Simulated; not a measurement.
# Cd8Au8, a composed functional: a self-consistent calculation at fixed positions

Program: an electronic-structure code (development build), plane waves with its own PAW datasets. The cell is a slab in vacuum. It was generated, and needn't be a real material.

## Input

Lengths are in Å, energies in eV and positions fractional. Keys for the starting density, mixing and convergence are left out.

```yaml
crystal:
  lattice:
    - [4.398409, 0.0, 0.0]
    - [0.042073, 4.486112, 0.0]
    - [0.0, 0.0, 31.70772378]
  atoms:
    - { symbol: Cd, position: [0.479757, 0.53328, 0.32423101] }
    - { symbol: Cd, position: [0.431968, 0.48392, 0.47072679] }
    - { symbol: Cd, position: [0.42697, 0.498695, 0.58867111] }
    - { symbol: Cd, position: [0.426797, 0.48461, 0.72980476] }
    - { symbol: Au, position: [0.039092, 0.567167, 0.26807349] }
    - { symbol: Au, position: [0.015117, 0.465181, 0.39195475] }
    - { symbol: Au, position: [0.956236, 0.5375, 0.53292467] }
    - { symbol: Au, position: [0.954902, 0.51316, 0.66347282] }
    - { symbol: Au, position: [0.474788, 0.017432, 0.27298575] }
    - { symbol: Au, position: [0.484809, 0.049193, 0.4039424] }
    - { symbol: Au, position: [0.447171, 0.999443, 0.53101405] }
    - { symbol: Au, position: [0.408021, 0.978234, 0.65959817] }
    - { symbol: Cd, position: [0.958784, 0.038084, 0.33907208] }
    - { symbol: Cd, position: [0.976442, 0.967412, 0.46231044] }
    - { symbol: Cd, position: [0.952919, 0.019316, 0.59589214] }
    - { symbol: Cd, position: [0.926995, 0.987284, 0.73192652] }
kpoints:
  mp_grid: { grid: [4, 4, 1], shift: [0.0, 0.0, 0.0] }
magnetization:
  spin_polarized: false
scf:
  occupations: { method: fermi_dirac, width: 0.0224 }
  lower_state_search: "off"
hamiltonian:
  pseudopotentials: { kind: paw }
  xc: { exchange: rpbe, correlation: lyp }
efield:
  axis: 3
  dipole_correction: true
basis:
  ecutwfc: 420
```

## Result

- Free energy: -171268.0553 eV per cell, -10704.2535 eV per atom (its zero depends on the PAW datasets)
- Energy extrapolated to zero smearing: -171268.0518 eV per cell
- Valence electrons: 312
- k-points at the start of the run: 10
- Spin: not polarised

Electrons near each atom are the smooth valence density's integral over a sphere (radii in Å: Cd 1.40, Au 1.40). The spheres may overlap, only waves up to 11 Å⁻¹ are summed, and the values aren't ionic charges.

| Atom | Electrons |
|---|---|
| Cd 1 | 18.79 |
| Cd 2 | 18.73 |
| Cd 3 | 18.75 |
| Cd 4 | 18.64 |
| Au 5 | 17.74 |
| Au 6 | 17.83 |
| Au 7 | 17.85 |
| Au 8 | 17.76 |
| Au 9 | 17.75 |
| Au 10 | 17.80 |
| Au 11 | 17.83 |
| Au 12 | 17.76 |
| Cd 13 | 18.78 |
| Cd 14 | 18.71 |
| Cd 15 | 18.71 |
| Cd 16 | 18.63 |

Long-wave Fourier components of the smooth valence density, as its integral over the cell times exp(-iG·r), in electrons:

| h k l | d, Å | Re | Im |
|---|---|---|---|
| 0 0 1 | 31.708 | -189 | -2.06 |
| 0 0 2 | 15.854 | -14.6 | 1.29 |
| 0 0 3 | 10.569 | 59.5 | 4.30 |
| 0 0 4 | 7.927 | 20.0 | -10.5 |
| 0 0 5 | 6.341 | -39.7 | 8.83 |
| 0 0 6 | 5.285 | -18.5 | 1.30 |
| 0 0 7 | 4.530 | 32.3 | -8.61 |
| 0 1 0 | 4.486 | 0.74 | 2.34 |
| 0 1 1 | 4.442 | -3.76 | 1.55 |
| 0 1 -1 | 4.442 | 0.22 | 1.12 |
| 1 0 0 | 4.398 | 3.71 | -18.5 |
| 1 0 1 | 4.356 | -4.27 | 13.8 |
| 1 0 -1 | 4.356 | -0.08 | 9.01 |
| 0 1 2 | 4.317 | 11.0 | -1.34 |

This state isn't known to be the ground state.
